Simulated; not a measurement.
# Ca2Sb2Cu2, BLYP: a self-consistent calculation at fixed positions

Program: an electronic-structure code (development build), plane waves with its own PAW datasets. The cell is disordered. It was generated, and needn't be a real material.

## Input

Lengths are in Å, energies in eV and positions fractional. Keys for the starting density, mixing and convergence are left out.

```yaml
crystal:
  lattice:
    - [5.607022, 0.212351, -1.676729]
    - [-0.501222, 5.117559, 0.807431]
    - [0.879906, 0.212837, 5.16389]
  atoms:
    - { symbol: Ca, position: [0.150854, 0.946861, 0.412877] }
    - { symbol: Ca, position: [0.792866, 0.727491, 0.941625] }
    - { symbol: Sb, position: [0.592997, 0.167227, 0.152606] }
    - { symbol: Sb, position: [0.273524, 0.538351, 0.903976] }
    - { symbol: Cu, position: [0.879499, 0.28743, 0.661532] }
    - { symbol: Cu, position: [0.521024, 0.576024, 0.414169] }
kpoints:
  mp_grid: { grid: [3, 4, 4], shift: [0.0, 0.0, 0.0] }
magnetization:
  spin_polarized: false
scf:
  occupations: { method: tetrahedron }
  lower_state_search: "off"
hamiltonian:
  pseudopotentials: { kind: paw }
  xc: blyp
basis:
  ecutwfc: 420
```

## Result

- Free energy: -29917.0215 eV per cell, -4986.1703 eV per atom (its zero depends on the PAW datasets)
- Valence electrons: 88
- k-points at the start of the run: 26
- Spin: not polarised

Electrons near each atom are the smooth valence density's integral over a sphere (radii in Å: Ca 1.40, Sb 1.40, Cu 1.40). The spheres may overlap, only waves up to 11 Å⁻¹ are summed, and the values aren't ionic charges.

| Atom | Electrons |
|---|---|
| Ca 1 | 8.43 |
| Ca 2 | 8.53 |
| Sb 3 | 13.18 |
| Sb 4 | 13.18 |
| Cu 5 | 18.26 |
| Cu 6 | 18.29 |

Long-wave Fourier components of the smooth valence density, as the integral over the cell of the density times exp(-iG·r), in electrons:

| h k l | d, Å | Re | Im |
|---|---|---|---|
| 1 0 0 | 5.795 | -10.3 | 10.1 |
| 0 0 1 | 5.132 | -6.12 | 1.53 |
| 0 1 0 | 5.106 | -18.8 | -6.23 |
| 1 0 -1 | 4.058 | 1.85 | -25.9 |
| 1 -1 0 | 3.996 | -0.92 | 11.1 |
| 0 1 1 | 3.965 | 9.03 | -6.90 |
| 1 1 0 | 3.685 | 24.2 | -5.83 |
| 1 0 1 | 3.658 | -3.06 | 20.4 |
| 1 -1 -1 | 3.517 | 8.32 | 10.0 |
| 0 1 -1 | 3.352 | -4.03 | 11.5 |
| 1 1 1 | 3.073 | -13.2 | 26.7 |
| 1 1 -1 | 2.920 | -26.7 | 31.3 |
| 2 0 0 | 2.897 | 3.33 | 2.83 |
| 1 -1 1 | 2.883 | -21.1 | -11.3 |

This state isn't known to be the ground state.
